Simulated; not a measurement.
# SnSe4Cu2Hg, r2SCAN: a self-consistent calculation at fixed positions

Program: an electronic-structure code (development build), plane waves with its own PAW datasets. The cell is strained, with displaced atoms. It was generated, and needn't be a real material.

## Input

Lengths are in Å, energies in eV and positions fractional. Keys for the starting density, mixing and convergence are left out.

```yaml
crystal:
  lattice:
    - [-0.032984, 5.896227, -0.03097]
    - [5.924003, -0.032984, -0.013927]
    - [2.95915, 2.961955, -5.868119]
  atoms:
    - { symbol: Sn, position: [0.502377, 0.50985, 0.026214] }
    - { symbol: Se, position: [0.419386, 0.400869, 0.730712] }
    - { symbol: Se, position: [0.620306, 0.110954, 0.263193] }
    - { symbol: Se, position: [0.90608, 0.886664, 0.722626] }
    - { symbol: Se, position: [0.058149, 0.592363, 0.304276] }
    - { symbol: Cu, position: [0.766, 0.282668, 0.432634] }
    - { symbol: Cu, position: [0.264539, 0.756766, 0.472173] }
    - { symbol: Hg, position: [0.971927, 0.032596, 0.989482] }
kpoints:
  mp_grid: { grid: [4, 4, 3], shift: [0.0, 0.5, 0.0] }
magnetization:
  spin_polarized: false
scf:
  occupations: { method: fermi_dirac }
  lower_state_search: "off"
hamiltonian:
  pseudopotentials: { kind: paw }
  xc: r2scan
basis:
  ecutwfc: 500
```

## Result

- Free energy: -55042.9179 eV per cell, -6880.3647 eV per atom (its zero depends on the PAW datasets)
- Energy extrapolated to zero smearing: -55042.9067 eV per cell
- Valence electrons: 136
- k-points at the start of the run: 24
- Spin: not polarised

Electrons near each atom are the smooth valence density's integral over a sphere (radii in Å: Sn 1.40, Se 1.40, Cu 1.40, Hg 1.40). The spheres may overlap, only waves up to 11 Å⁻¹ are summed, and the values aren't ionic charges.

| Atom | Electrons |
|---|---|
| Sn 1 | 12.15 |
| Se 2 | 15.00 |
| Se 3 | 15.31 |
| Se 4 | 15.05 |
| Se 5 | 15.22 |
| Cu 6 | 18.82 |
| Cu 7 | 18.45 |
| Hg 8 | 18.65 |

Long-wave Fourier components of the smooth valence density, as the integral over the cell of the density times exp(-iG·r), in electrons:

| h k l | d, Å | Re | Im |
|---|---|---|---|
| 0 0 1 | 5.845 | -14.5 | -10.3 |
| 0 1 1 | 5.294 | 4.28 | -2.96 |
| 1 0 1 | 5.287 | 9.21 | 4.36 |
| 0 1 0 | 5.274 | 0.74 | -2.70 |
| 1 0 0 | 5.242 | 7.82 | 8.60 |
| 1 -1 0 | 4.202 | -8.17 | 0.25 |
| 1 1 1 | 4.155 | -7.35 | 4.96 |
| 1 -1 1 | 3.419 | 52.3 | 61.3 |
| 1 -1 -1 | 3.405 | 51.6 | -46.5 |
| 1 1 2 | 3.404 | 47.2 | -37.5 |
| 1 1 0 | 3.370 | 52.0 | 35.2 |
| 1 0 2 | 3.267 | 1.00 | 2.82 |
| 0 1 2 | 3.263 | 7.64 | 1.19 |
| 0 1 -1 | 3.248 | 14.2 | -8.53 |

This state isn't known to be the ground state.
